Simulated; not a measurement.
# NdPd2, PBE: a self-consistent calculation at fixed positions

Program: an electronic-structure code (development build), plane waves with its own PAW datasets. The cell matches entry 1542014 of the Crystallography Open Database, at 1.023 times its volume per atom.

## Input

Lengths are in Å, energies in eV and positions fractional. Keys for the starting density, mixing and convergence are left out.

```yaml
crystal:
  lattice:
    - [-2.07751673, 2.07751673, 4.97616642]
    - [2.07751673, -2.07751673, 4.97616642]
    - [2.07751673, 2.07751673, -4.97616642]
  atoms:
    - { symbol: Nd, position: [0.0, 0.0, 0.0] }
    - { symbol: Pd, position: [0.75, 0.25, 0.5] }
    - { symbol: Pd, position: [0.25, 0.75, 0.5] }
kpoints:
  mp_grid: { grid: [5, 5, 6], shift: [0.0, 0.0, 0.5] }
magnetization:
  spin_polarized: true
scf:
  occupations: { method: cold, width: 0.1055 }
hamiltonian:
  pseudopotentials: { kind: paw }
  xc: pbe
basis:
  ecutwfc: 420
```

## Result

- Free energy: -21277.4747 eV per cell, -7092.4916 eV per atom (its zero depends on the PAW datasets)
- Energy extrapolated to zero smearing: -21277.4700 eV per cell
- Valence electrons: 50
- k-points at the start of the run: 75 (the crystal's symmetry wasn't imposed)
- Spin: collinear
- Total spin moment of the cell: about 3.6 μB

Electrons near each atom are the smooth valence density's integral over a sphere (radii in Å: Nd 1.40, Pd 1.40). The spheres may overlap, only waves up to 11 Å⁻¹ are summed, and the values aren't ionic charges. The spin moments are the program's own, from other spheres that don't overlap.

| Atom | Electrons | Spin moment, μB |
|---|---|---|
| Nd 1 | 11.44 | 3.43 |
| Pd 2 | 17.08 | -0.04 |
| Pd 3 | 17.08 | -0.04 |

Long-wave Fourier components of the smooth valence density, as its integral over the cell times exp(-iG·r), in electrons:

| h k l | d, Å | Re | Im |
|---|---|---|---|
| 1 1 -1 | 4.976 | -20.5 | 0.00 |
| 0 1 0 | 3.834 | 8.44 | 0.00 |
| 0 1 -1 | 3.834 | 8.44 | 0.00 |
| 1 0 0 | 3.834 | 8.44 | 0.00 |
| 1 0 -1 | 3.834 | 8.44 | 0.00 |
| 0 0 1 | 2.938 | -16.3 | 0.00 |
| 1 -1 0 | 2.938 | -16.3 | 0.00 |
| 1 2 -2 | 2.592 | 5.42 | 0.00 |
| 1 2 -1 | 2.592 | 5.42 | 0.00 |
| 2 1 -2 | 2.592 | 5.42 | 0.00 |
| 2 1 -1 | 2.592 | 5.42 | 0.00 |
| 0 2 -1 | 2.530 | 25.2 | 0.00 |
| 1 1 0 | 2.530 | 25.2 | 0.00 |
| 1 1 -2 | 2.530 | 25.2 | 0.00 |

This state isn't known to be the ground state. An open f shell has many self-consistent states, and a run often ends in a higher one.
